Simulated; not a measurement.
# O6Ba2MoCo, PBE +U: a self-consistent calculation at fixed positions

Program: an electronic-structure code (development build), plane waves with its own PAW datasets. The cell is strained, with displaced atoms. It was generated, and needn't be a real material.

## Input

Lengths are in Å, energies in eV and positions fractional. Keys for the starting density, mixing and convergence are left out.

```yaml
crystal:
  lattice:
    - [0.005624, 4.075124, 4.076568]
    - [4.083105, -0.00209, 4.084282]
    - [4.076073, 4.075805, 0.004942]
  atoms:
    - { symbol: O, position: [0.747917, 0.257453, 0.26241] }
    - { symbol: O, position: [0.248977, 0.757285, 0.263997] }
    - { symbol: O, position: [0.238451, 0.756107, 0.74272] }
    - { symbol: O, position: [0.728365, 0.251738, 0.746401] }
    - { symbol: O, position: [0.254259, 0.274588, 0.748885] }
    - { symbol: O, position: [0.711299, 0.761098, 0.230507] }
    - { symbol: Ba, position: [0.25228, 0.275704, 0.23841] }
    - { symbol: Ba, position: [0.799121, 0.751917, 0.720189] }
    - { symbol: Mo, position: [0.504909, 0.512052, 0.502629] }
    - { symbol: Co, position: [0.034158, 0.997268, 0.974379] }
kpoints:
  mp_grid: { grid: [4, 4, 4], shift: [0.0, 0.0, 0.0] }
magnetization:
  spin_polarized: true
scf:
  occupations: { method: methfessel_paxton, width: 0.2264 }
hamiltonian:
  pseudopotentials: { kind: paw }
  xc: pbe
  hubbard:
    projectors: all-electron-ortho-atomic
    sites:
      - { species: Co, l: d, u_eff: 2.99 }
      - { species: Mo, l: d, u_eff: 2.63 }
basis:
  ecutwfc: 420
```

## Result

- Free energy: -25388.4880 eV per cell, -2538.8488 eV per atom (its zero depends on the PAW datasets)
- Energy extrapolated to zero smearing: -25388.4880 eV per cell
- Valence electrons: 87
- k-points at the start of the run: 36
- Spin: collinear
- Total spin moment of the cell: about 3.0 μB

Electrons near each atom are the smooth valence density's integral over a sphere (radii in Å: O 0.95, Ba 1.40, Mo 1.40, Co 1.39). The spheres may overlap, only waves up to 11 Å⁻¹ are summed, and the values aren't ionic charges. The spin moments are the program's own, from other spheres that don't overlap.

| Atom | Electrons | Spin moment, μB |
|---|---|---|
| O 1 | 5.64 | 0.03 |
| O 2 | 5.69 | 0.05 |
| O 3 | 5.73 | 0.04 |
| O 4 | 5.70 | 0.03 |
| O 5 | 5.70 | 0.05 |
| O 6 | 5.70 | 0.02 |
| Ba 7 | 7.40 | 0.00 |
| Ba 8 | 7.44 | 0.00 |
| Mo 9 | 13.40 | 0.03 |
| Co 10 | 16.48 | 2.48 |

Long-wave Fourier components of the smooth valence density, as its integral over the cell times exp(-iG·r), in electrons:

| h k l | d, Å | Re | Im |
|---|---|---|---|
| 0 1 0 | 4.714 | 3.00 | 1.15 |
| 1 1 1 | 4.711 | -0.97 | 0.48 |
| 0 0 1 | 4.704 | 2.68 | 2.47 |
| 1 0 0 | 4.702 | 3.86 | -3.31 |
| 1 1 0 | 4.078 | 23.4 | -0.64 |
| 0 1 1 | 4.077 | 23.0 | 0.62 |
| 1 0 1 | 4.077 | 23.0 | 0.77 |
| 1 2 1 | 2.888 | 16.9 | -2.16 |
| 0 1 -1 | 2.884 | 16.7 | -2.26 |
| 1 -1 0 | 2.883 | 16.2 | -2.68 |
| 1 1 2 | 2.882 | 16.5 | 2.12 |
| 2 1 1 | 2.882 | 17.0 | -7.73 |
| 1 0 -1 | 2.879 | 15.7 | -6.37 |
| 1 2 0 | 2.462 | 7.25 | -1.05 |

This state isn't known to be the ground state.
